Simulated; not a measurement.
# YbSe, PBE with spin-orbit coupling: a self-consistent calculation at fixed positions

Program: an electronic-structure code (development build), plane waves with its own PAW datasets. The cell is strained, with displaced atoms. It was generated, and needn't be a real material.

## Input

Lengths are in Å, energies in eV and positions fractional. Keys for the starting density, mixing and convergence are left out.

```yaml
crystal:
  lattice:
    - [0.009129, 2.883661, 2.872867]
    - [2.867644, 0.014031, 2.867965]
    - [2.867169, 2.878284, 0.014506]
  atoms:
    - { symbol: Yb, position: [0.993876, 0.965697, 0.063857], spin: 1, spin_axis: [0.00224, 0.70843, 0.70578] }
    - { symbol: Se, position: [0.434995, 0.46302, 0.580723] }
kpoints:
  mp_grid: { grid: [5, 5, 5], shift: [0.5, 0.5, 0.5] }
magnetization:
  noncollinear: true
  spin_orbit: true
scf:
  occupations: { method: fermi_dirac, width: 0.0168 }
hamiltonian:
  pseudopotentials: { kind: paw_fr }
  xc: pbe
basis:
  ecutwfc: 420
```

## Result

- Free energy: -19283.8852 eV per cell, -9641.9426 eV per atom (its zero depends on the PAW datasets)
- Energy extrapolated to zero smearing: -19283.8845 eV per cell
- Valence electrons: 40
- k-points at the start of the run: 125
- Spin: spinor wavefunctions, with every site's spin moment under 0.01 μB

Electrons near each atom are the smooth valence density's integral over a sphere (radii in Å: Yb 1.40, Se 1.40). The spheres may overlap, only waves up to 11 Å⁻¹ are summed, and the values aren't ionic charges.

| Atom | Electrons |
|---|---|
| Yb 1 | 22.12 |
| Se 2 | 15.25 |

Long-wave Fourier components of the smooth valence density, as its integral over the cell times exp(-iG·r), in electrons:

| h k l | d, Å | Re | Im |
|---|---|---|---|
| 1 1 1 | 3.325 | 5.68 | -4.13 |
| 1 0 0 | 3.311 | 6.71 | -3.98 |
| 0 1 0 | 3.303 | 5.66 | 1.04 |
| 0 0 1 | 3.302 | 5.83 | -1.13 |
| 1 0 1 | 2.874 | 25.6 | -6.74 |
| 1 1 0 | 2.863 | 24.0 | 10.4 |
| 0 1 1 | 2.863 | 25.9 | -5.83 |
| 2 1 1 | 2.035 | 18.8 | 2.76 |
| 1 1 2 | 2.031 | 17.7 | -9.19 |
| 1 2 1 | 2.028 | 19.4 | 3.64 |
| 1 -1 0 | 2.025 | 19.6 | -0.75 |
| 0 1 -1 | 2.022 | 15.6 | 12.3 |
| 1 0 -1 | 2.021 | 15.7 | 11.4 |
| 2 1 2 | 1.737 | 2.15 | -5.15 |

This state isn't known to be the ground state.
